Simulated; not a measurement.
# Se8Ni4Cl4, PBE: a self-consistent calculation at fixed positions

Program: an electronic-structure code (development build), plane waves with its own PAW datasets. The cell is a known structure type with other elements put in, at an estimated volume. It was generated, and needn't be a real material.

## Input

Lengths are in Å, energies in eV and positions fractional. Keys for the starting density, mixing and convergence are left out.

```yaml
crystal:
  lattice:
    - [7.776265, 0.0, 0.0]
    - [0.0, 4.675992, 0.0]
    - [-2.446288, 0.0, 10.251139]
  atoms:
    - { symbol: Se, position: [0.9371, 0.2795, 0.3587] }
    - { symbol: Se, position: [0.5629, 0.7795, 0.1413] }
    - { symbol: Se, position: [0.0629, 0.7205, 0.6413] }
    - { symbol: Se, position: [0.4371, 0.2205, 0.8587] }
    - { symbol: Ni, position: [0.0794, 0.6403, 0.2489] }
    - { symbol: Ni, position: [0.4206, 0.1403, 0.2511] }
    - { symbol: Ni, position: [0.9206, 0.3597, 0.7511] }
    - { symbol: Ni, position: [0.5794, 0.8597, 0.7489] }
    - { symbol: Se, position: [0.6328, 0.498, 0.3652] }
    - { symbol: Se, position: [0.8672, 0.998, 0.1348] }
    - { symbol: Se, position: [0.3672, 0.502, 0.6348] }
    - { symbol: Se, position: [0.1328, 0.002, 0.8652] }
    - { symbol: Cl, position: [0.2111, 0.3912, 0.1185] }
    - { symbol: Cl, position: [0.2889, 0.8912, 0.3815] }
    - { symbol: Cl, position: [0.7889, 0.6088, 0.8815] }
    - { symbol: Cl, position: [0.7111, 0.1088, 0.6185] }
kpoints:
  mp_grid: { grid: [3, 4, 2], shift: [0.5, 0.0, 0.0] }
magnetization:
  spin_polarized: false
scf:
  occupations: { method: gaussian, width: 0.0164 }
  lower_state_search: "off"
hamiltonian:
  pseudopotentials: { kind: paw }
  xc: pbe
basis:
  ecutwfc: 420
```

## Result

- Free energy: -71430.3377 eV per cell, -4464.3961 eV per atom (its zero depends on the PAW datasets)
- Energy extrapolated to zero smearing: -71430.3352 eV per cell
- Valence electrons: 228
- k-points at the start of the run: 12
- Spin: not polarised

Electrons near each atom are the smooth valence density's integral over a sphere (radii in Å: Se 1.40, Ni 1.38, Cl 1.28). The spheres may overlap, only waves up to 11 Å⁻¹ are summed, and the values aren't ionic charges.

| Atom | Electrons |
|---|---|
| Se 1 | 14.77 |
| Se 2 | 14.77 |
| Se 3 | 14.77 |
| Se 4 | 14.77 |
| Ni 5 | 17.60 |
| Ni 6 | 17.60 |
| Ni 7 | 17.60 |
| Ni 8 | 17.60 |
| Se 9 | 14.76 |
| Se 10 | 14.76 |
| Se 11 | 14.76 |
| Se 12 | 14.76 |
| Cl 13 | 6.27 |
| Cl 14 | 6.27 |
| Cl 15 | 6.27 |
| Cl 16 | 6.27 |

Long-wave Fourier components of the smooth valence density, as its integral over the cell times exp(-iG·r), in electrons:

| h k l | d, Å | Re | Im |
|---|---|---|---|
| 1 0 -1 | 6.899 | -4.83 | 0.00 |
| 1 0 1 | 5.506 | -1.74 | 0.00 |
| 0 0 2 | 5.126 | -80.5 | 0.00 |
| 0 1 1 | 4.254 | 28.3 | 0.00 |
| 0 1 -1 | 4.254 | 28.3 | 0.00 |
| 1 1 0 | 3.977 | -12.3 | 0.00 |
| 1 -1 0 | 3.977 | -12.3 | 0.00 |
| 1 1 -1 | 3.871 | -24.5 | 0.00 |
| 1 -1 -1 | 3.871 | 24.5 | 0.00 |
| 2 0 0 | 3.782 | 46.0 | 0.00 |
| 1 1 1 | 3.564 | -14.4 | 0.00 |
| 1 -1 1 | 3.564 | 14.4 | 0.00 |
| 0 1 2 | 3.454 | 35.8 | 0.00 |
| 0 1 -2 | 3.454 | -35.8 | 0.00 |

This state isn't known to be the ground state.
